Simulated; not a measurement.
# Zn4Sb4Sr2, a composed functional: a self-consistent calculation at fixed positions

Program: an electronic-structure code (development build), plane waves with its own PAW datasets. The cell is a crystal's, with a point defect. It was generated, and needn't be a real material.

## Input

Lengths are in Å, energies in eV and positions fractional. Keys for the starting density, mixing and convergence are left out.

```yaml
crystal:
  lattice:
    - [6.672563, 3.840322, 0.026481]
    - [-2.274091, 3.926757, 0.009289]
    - [0.014739, 0.026902, 7.817426]
  atoms:
    - { symbol: Zn, position: [0.169619, 0.514246, 0.636976] }
    - { symbol: Zn, position: [0.6715, 0.006618, 0.62702] }
    - { symbol: Zn, position: [0.333561, 0.005581, 0.365238] }
    - { symbol: Zn, position: [0.835261, 0.498946, 0.366959] }
    - { symbol: Sb, position: [0.999333, 0.012406, 0.001207] }
    - { symbol: Sr, position: [0.498755, 0.500779, 0.99576] }
    - { symbol: Sb, position: [0.170231, 0.501556, 0.269813] }
    - { symbol: Sb, position: [0.668245, 0.003415, 0.275445] }
    - { symbol: Sb, position: [0.333566, 0.993604, 0.730552] }
    - { symbol: Sr, position: [0.838299, 0.498644, 0.723166] }
kpoints:
  mp_grid: { grid: [3, 4, 3], shift: [0.0, 0.0, 0.0] }
magnetization:
  spin_polarized: false
scf:
  occupations: { method: gaussian, width: 0.012 }
  lower_state_search: "off"
hamiltonian:
  pseudopotentials: { kind: paw }
  xc: { exchange: r2scan, correlation: pbe }
basis:
  ecutwfc: 500
```

## Result

- Free energy: -46403.0722 eV per cell, -4640.3072 eV per atom (its zero depends on the PAW datasets)
- Energy extrapolated to zero smearing: -46403.0720 eV per cell
- Valence electrons: 128
- k-points at the start of the run: 19
- Spin: not polarised

Electrons near each atom are the smooth valence density's integral over a sphere (radii in Å: Zn 1.40, Sb 1.40, Sr 1.40). The spheres may overlap, only waves up to 11 Å⁻¹ are summed, and the values aren't ionic charges.

| Atom | Electrons |
|---|---|
| Zn 1 | 11.21 |
| Zn 2 | 11.29 |
| Zn 3 | 11.18 |
| Zn 4 | 11.19 |
| Sb 5 | 12.93 |
| Sr 6 | 8.01 |
| Sb 7 | 13.14 |
| Sb 8 | 13.19 |
| Sb 9 | 13.18 |
| Sr 10 | 8.24 |

Long-wave Fourier components of the smooth valence density, as its integral over the cell times exp(-iG·r), in electrons:

| h k l | d, Å | Re | Im |
|---|---|---|---|
| 0 0 1 | 7.817 | -14.9 | -5.05 |
| 1 0 0 | 7.699 | 2.92 | -4.65 |
| 1 0 1 | 5.504 | 10.0 | -2.89 |
| 1 0 -1 | 5.467 | 0.97 | 1.61 |
| 0 1 0 | 4.538 | 9.96 | -0.54 |
| 0 1 1 | 3.931 | 2.55 | 3.40 |
| 0 1 -1 | 3.917 | 4.88 | -5.06 |
| 1 -1 0 | 3.914 | -22.8 | 5.10 |
| 0 0 2 | 3.909 | -23.9 | 1.64 |
| 1 1 0 | 3.905 | -19.6 | 4.69 |
| 2 0 0 | 3.849 | -22.2 | -2.67 |
| 1 1 1 | 3.503 | 35.9 | 1.30 |
| 1 -1 -1 | 3.500 | 23.5 | -0.79 |
| 1 -1 1 | 3.500 | 37.0 | 1.67 |

This state isn't known to be the ground state.
